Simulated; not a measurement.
# GaNa3F6, a composed functional: a self-consistent calculation at fixed positions

Program: an electronic-structure code (development build), plane waves with its own PAW datasets. The cell is a known structure type with other elements put in, at an estimated volume. It was generated, and needn't be a real material.

## Input

Lengths are in Å, energies in eV and positions fractional. Keys for the starting density, mixing and convergence are left out.

```yaml
crystal:
  lattice:
    - [0.0, 5.639636, 0.0]
    - [2.822825, -2.819818, 3.989677]
    - [2.822825, 2.819818, -3.989677]
  atoms:
    - { symbol: Ga, position: [0.0, 0.0, 0.0] }
    - { symbol: Na, position: [0.5, 0.5, 0.5] }
    - { symbol: Na, position: [0.7501, 0.2501, 0.7499] }
    - { symbol: Na, position: [0.2499, 0.7499, 0.2501] }
    - { symbol: F, position: [0.2186, 0.2186, 0.7814] }
    - { symbol: F, position: [0.7814, 0.7814, 0.2186] }
    - { symbol: F, position: [0.216, 0.2335, 0.2335] }
    - { symbol: F, position: [0.784, 0.7665, 0.7665] }
    - { symbol: F, position: [0.784, 0.2335, 0.2335] }
    - { symbol: F, position: [0.216, 0.7665, 0.7665] }
kpoints:
  mp_grid: { grid: [2, 2, 2], shift: [0, 0, 0] }
magnetization:
  spin_polarized: false
scf:
  occupations: { method: fermi_dirac, width: 0.0292 }
hamiltonian:
  pseudopotentials: { kind: paw }
  xc: { exchange: pbe, correlation: pbe, exx: { coeff: 0.312 } }
basis:
  ecutwfc: 420
```

## Result

The hybrid ran on the mesh above. Its free energy and density were then corrected to a 4×4×4 mesh, by adding the change that a PBE run showed between the two meshes.

- Free energy: -13103.5138 eV per cell, -1310.3514 eV per atom (its zero depends on the PAW datasets)
- Valence electrons: 82
- k-points at the start of the run: 5
- Spin: not polarised

Electrons near each atom are the smooth valence density's integral over a sphere (radii in Å: Ga 1.40, Na 1.40, F 0.96). The spheres may overlap, only waves up to 11 Å⁻¹ are summed, and the values aren't ionic charges.

| Atom | Electrons |
|---|---|
| Ga 1 | 15.07 |
| Na 2 | 8.51 |
| Na 3 | 8.09 |
| Na 4 | 8.09 |
| F 5 | 6.85 |
| F 6 | 6.85 |
| F 7 | 6.83 |
| F 8 | 6.83 |
| F 9 | 6.83 |
| F 10 | 6.83 |

Long-wave Fourier components of the smooth valence density, as the integral over the cell of the density times exp(-iG·r), in electrons:

| h k l | d, Å | Re | Im |
|---|---|---|---|
| 0 0 1 | 4.609 | 8.11 | 0.00 |
| 0 1 0 | 4.609 | 8.11 | 0.00 |
| 1 0 0 | 4.606 | 11.0 | 0.00 |
| 1 -1 1 | 4.606 | 11.0 | 0.00 |
| 1 0 1 | 3.990 | 15.9 | 0.00 |
| 1 -1 0 | 3.990 | 15.9 | 0.00 |
| 0 1 -1 | 3.990 | 16.3 | 0.00 |
| 0 1 1 | 2.823 | 17.8 | 0.00 |
| 1 0 -1 | 2.821 | 18.7 | 0.00 |
| 1 1 0 | 2.821 | 18.7 | 0.00 |
| 1 -2 1 | 2.821 | 18.7 | 0.00 |
| 1 -1 2 | 2.821 | 18.7 | 0.00 |
| 2 -1 1 | 2.820 | 19.3 | 0.00 |
| 1 0 2 | 2.407 | -0.15 | 0.00 |

This state isn't known to be the ground state.
